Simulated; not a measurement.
# Tm2Se2, PBE +U: a self-consistent calculation at fixed positions

Program: an electronic-structure code (development build), plane waves with its own PAW datasets. The cell is a known structure type with other elements put in, at an estimated volume. It was generated, and needn't be a real material.

## Input

Lengths are in Å, energies in eV and positions fractional. Keys for the starting density, mixing and convergence are left out.

```yaml
crystal:
  lattice:
    - [2.98188886, 2.98188886, 0.0]
    - [-2.98188886, 2.98188886, 0.0]
    - [0.0, 0.0, 5.96377773]
  atoms:
    - { symbol: Tm, position: [0.0, 0.0, 0.0], spin: 1.0 }
    - { symbol: Tm, position: [0.5, 0.5, 0.5], spin: -1.0 }
    - { symbol: Se, position: [0.0, 0.0, 0.5] }
    - { symbol: Se, position: [0.5, 0.5, 0.0] }
kpoints:
  mp_grid: { grid: [4, 4, 3], shift: [0.0, 0.0, 0.5] }
magnetization:
  spin_polarized: true
scf:
  occupations: { method: fermi_dirac, width: 0.0852 }
hamiltonian:
  pseudopotentials: { kind: paw }
  xc: pbe
  hubbard:
    projectors: all-electron-ortho-atomic
    sites: [{ species: Tm, l: f, u_eff: 2.37 }]
basis:
  ecutwfc: 420
```

## Result

- Free energy: -36768.5848 eV per cell, -9192.1462 eV per atom (its zero depends on the PAW datasets)
- Energy extrapolated to zero smearing: -36768.5574 eV per cell
- Valence electrons: 78
- k-points at the start of the run: 26 (the crystal's symmetry wasn't imposed)
- Spin: collinear
- Total spin moment of the cell: about 0.0 μB

Electrons near each atom are the smooth valence density's integral over a sphere (radii in Å: Tm 1.40, Se 1.40). The spheres may overlap, only waves up to 11 Å⁻¹ are summed, and the values aren't ionic charges. The spin moments are the program's own, from other spheres that don't overlap.

| Atom | Electrons | Spin moment, μB |
|---|---|---|
| Tm 1 | 20.94 | 1.09 |
| Tm 2 | 20.94 | -1.09 |
| Se 3 | 15.18 | 0.00 |
| Se 4 | 15.18 | 0.00 |

Long-wave Fourier components of the smooth valence density, as its integral over the cell times exp(-iG·r), in electrons:

| h k l | d, Å | Re | Im |
|---|---|---|---|
| 0 1 1 | 3.443 | 10.2 | 0.00 |
| 0 1 -1 | 3.443 | 10.2 | 0.00 |
| 1 0 1 | 3.443 | 10.2 | 0.00 |
| 1 0 -1 | 3.443 | 10.2 | 0.00 |
| 0 0 2 | 2.982 | 53.4 | 0.00 |
| 1 1 0 | 2.982 | 53.4 | 0.00 |
| 1 -1 0 | 2.982 | 53.4 | 0.00 |
| 1 1 2 | 2.108 | 41.0 | 0.00 |
| 1 1 -2 | 2.108 | 41.0 | 0.00 |
| 1 -1 2 | 2.108 | 41.0 | 0.00 |
| 1 -1 -2 | 2.108 | 41.0 | 0.00 |
| 0 2 0 | 2.108 | 41.0 | 0.00 |
| 2 0 0 | 2.108 | 41.0 | 0.00 |
| 0 1 3 | 1.798 | 7.23 | 0.00 |

This state isn't known to be the ground state. An open f shell has many self-consistent states, and a run often ends in a higher one.
